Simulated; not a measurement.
# O4Se2Al2, LDA: a self-consistent calculation at fixed positions

Program: an electronic-structure code (development build), plane waves with its own PAW datasets. The cell is a known structure type with other elements put in, then strained and with its atoms displaced. It was generated, and needn't be a real material.

## Input

Lengths are in Å, energies in eV and positions fractional. Keys for the starting density, mixing and convergence are left out.

```yaml
crystal:
  lattice:
    - [2.610195, 4.47866, 0.074141]
    - [-2.549534, 4.443637, 0.009723]
    - [-2.514402, 1.51114, 4.519194]
  atoms:
    - { symbol: O, position: [0.495538, 0.489029, 0.006593] }
    - { symbol: O, position: [0.004375, 0.489133, 0.000916] }
    - { symbol: O, position: [0.491336, 0.00961, 0.983953] }
    - { symbol: O, position: [0.503271, 0.01672, 0.503189] }
    - { symbol: Se, position: [0.137581, 0.755755, 0.364929] }
    - { symbol: Se, position: [0.893277, 0.231217, 0.642573] }
    - { symbol: Al, position: [0.377096, 0.213192, 0.154396] }
    - { symbol: Al, position: [0.616284, 0.760392, 0.857263] }
kpoints:
  mp_grid: { grid: [4, 5, 4], shift: [0.5, 0.0, 0.0] }
magnetization:
  spin_polarized: false
scf:
  occupations: { method: methfessel_paxton, width: 0.1495 }
  lower_state_search: "off"
hamiltonian:
  pseudopotentials: { kind: paw }
  xc: lda
basis:
  ecutwfc: 420
```

## Result

- Free energy: -14011.9228 eV per cell, -1751.4903 eV per atom (its zero depends on the PAW datasets)
- Energy extrapolated to zero smearing: -14011.9211 eV per cell
- Valence electrons: 62
- k-points at the start of the run: 40
- Spin: not polarised

Electrons near each atom are the smooth valence density's integral over a sphere (radii in Å: O 0.95, Se 1.40, Al 1.40). The spheres may overlap, only waves up to 11 Å⁻¹ are summed, and the values aren't ionic charges.

| Atom | Electrons |
|---|---|
| O 1 | 5.80 |
| O 2 | 5.82 |
| O 3 | 5.90 |
| O 4 | 5.89 |
| Se 5 | 14.37 |
| Se 6 | 14.36 |
| Al 7 | 6.63 |
| Al 8 | 6.46 |

Long-wave Fourier components of the smooth valence density, as its integral over the cell times exp(-iG·r), in electrons:

| h k l | d, Å | Re | Im |
|---|---|---|---|
| 0 0 1 | 4.536 | -4.38 | 0.73 |
| 1 0 0 | 4.304 | 5.87 | -2.30 |
| 1 1 0 | 4.216 | 6.52 | -0.26 |
| 0 1 1 | 4.206 | 5.93 | 0.64 |
| 1 1 1 | 3.762 | 0.65 | -1.16 |
| 0 1 0 | 3.739 | 2.13 | -1.43 |
| 1 0 -1 | 3.697 | 1.81 | -0.34 |
| 1 0 1 | 2.752 | -20.5 | 1.49 |
| 0 1 2 | 2.685 | -20.4 | -0.07 |
| 1 1 -1 | 2.681 | -20.2 | 0.96 |
| 2 1 0 | 2.591 | 19.7 | -3.84 |
| 1 -1 -1 | 2.579 | 19.7 | -1.46 |
| 1 2 1 | 2.562 | 19.5 | -1.92 |
| 1 1 2 | 2.342 | -21.1 | 1.26 |

This state isn't known to be the ground state.
